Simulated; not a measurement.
# SnTl2SbSe6, PBE: a self-consistent calculation at fixed positions

Program: an electronic-structure code (development build), plane waves with its own PAW datasets. The cell is a crystal's, with a point defect. It was generated, and needn't be a real material.

## Input

Lengths are in Å, energies in eV and positions fractional. Keys for the starting density, mixing and convergence are left out.

```yaml
crystal:
  lattice:
    - [7.191906, -0.052786, 0.025275]
    - [-3.641667, 6.2452, -0.011341]
    - [0.027106, 0.001605, 7.567386]
  atoms:
    - { symbol: Sn, position: [0.972609, 0.957687, 0.969109] }
    - { symbol: Tl, position: [0.3754, 0.689793, 0.382831] }
    - { symbol: Tl, position: [0.676598, 0.299834, 0.591094] }
    - { symbol: Sb, position: [0.661624, 0.338115, 0.099791] }
    - { symbol: Se, position: [0.173016, 0.282783, 0.770556] }
    - { symbol: Se, position: [0.670804, 0.876007, 0.795101] }
    - { symbol: Se, position: [0.159426, 0.808422, 0.788751] }
    - { symbol: Se, position: [0.758794, 0.653262, 0.288401] }
    - { symbol: Se, position: [0.30563, 0.138652, 0.233664] }
    - { symbol: Se, position: [0.868756, 0.193046, 0.286936] }
kpoints:
  mp_grid: { grid: [3, 3, 3], shift: [0.5, 0.5, 0.5] }
magnetization:
  spin_polarized: false
scf:
  occupations: { method: cold, width: 0.2168 }
  lower_state_search: "off"
hamiltonian:
  pseudopotentials: { kind: paw }
  xc: pbe
basis:
  ecutwfc: 420
```

## Result

- Free energy: -68210.7319 eV per cell, -6821.0732 eV per atom (its zero depends on the PAW datasets)
- Energy extrapolated to zero smearing: -68210.7366 eV per cell
- Valence electrons: 151
- k-points at the start of the run: 14
- Spin: not polarised

Electrons near each atom are the smooth valence density's integral over a sphere (radii in Å: Sn 1.40, Tl 1.40, Sb 1.40, Se 1.40). The spheres may overlap, only waves up to 11 Å⁻¹ are summed, and the values aren't ionic charges.

| Atom | Electrons |
|---|---|
| Sn 1 | 12.35 |
| Tl 2 | 11.12 |
| Tl 3 | 11.13 |
| Sb 4 | 13.17 |
| Se 5 | 14.77 |
| Se 6 | 14.93 |
| Se 7 | 14.80 |
| Se 8 | 14.99 |
| Se 9 | 14.98 |
| Se 10 | 14.89 |

Long-wave Fourier components of the smooth valence density, as its integral over the cell times exp(-iG·r), in electrons:

| h k l | d, Å | Re | Im |
|---|---|---|---|
| 0 0 1 | 7.567 | 9.23 | -7.22 |
| 1 -1 0 | 6.265 | 12.8 | -7.35 |
| 0 1 0 | 6.218 | 16.0 | -11.3 |
| 1 0 0 | 6.186 | 5.72 | 14.2 |
| 1 -1 1 | 4.840 | 0.49 | -11.3 |
| 1 -1 -1 | 4.812 | 29.7 | -9.25 |
| 0 1 1 | 4.806 | 0.28 | 10.9 |
| 1 0 1 | 4.804 | 29.9 | 9.86 |
| 0 1 -1 | 4.803 | 31.0 | -12.9 |
| 1 0 -1 | 4.775 | -5.54 | -10.2 |
| 0 0 2 | 3.784 | -50.9 | 18.9 |
| 1 -2 0 | 3.615 | 11.8 | 3.66 |
| 2 -1 0 | 3.596 | 6.10 | -0.17 |
| 1 1 0 | 3.569 | 12.0 | -10.5 |

This state isn't known to be the ground state.
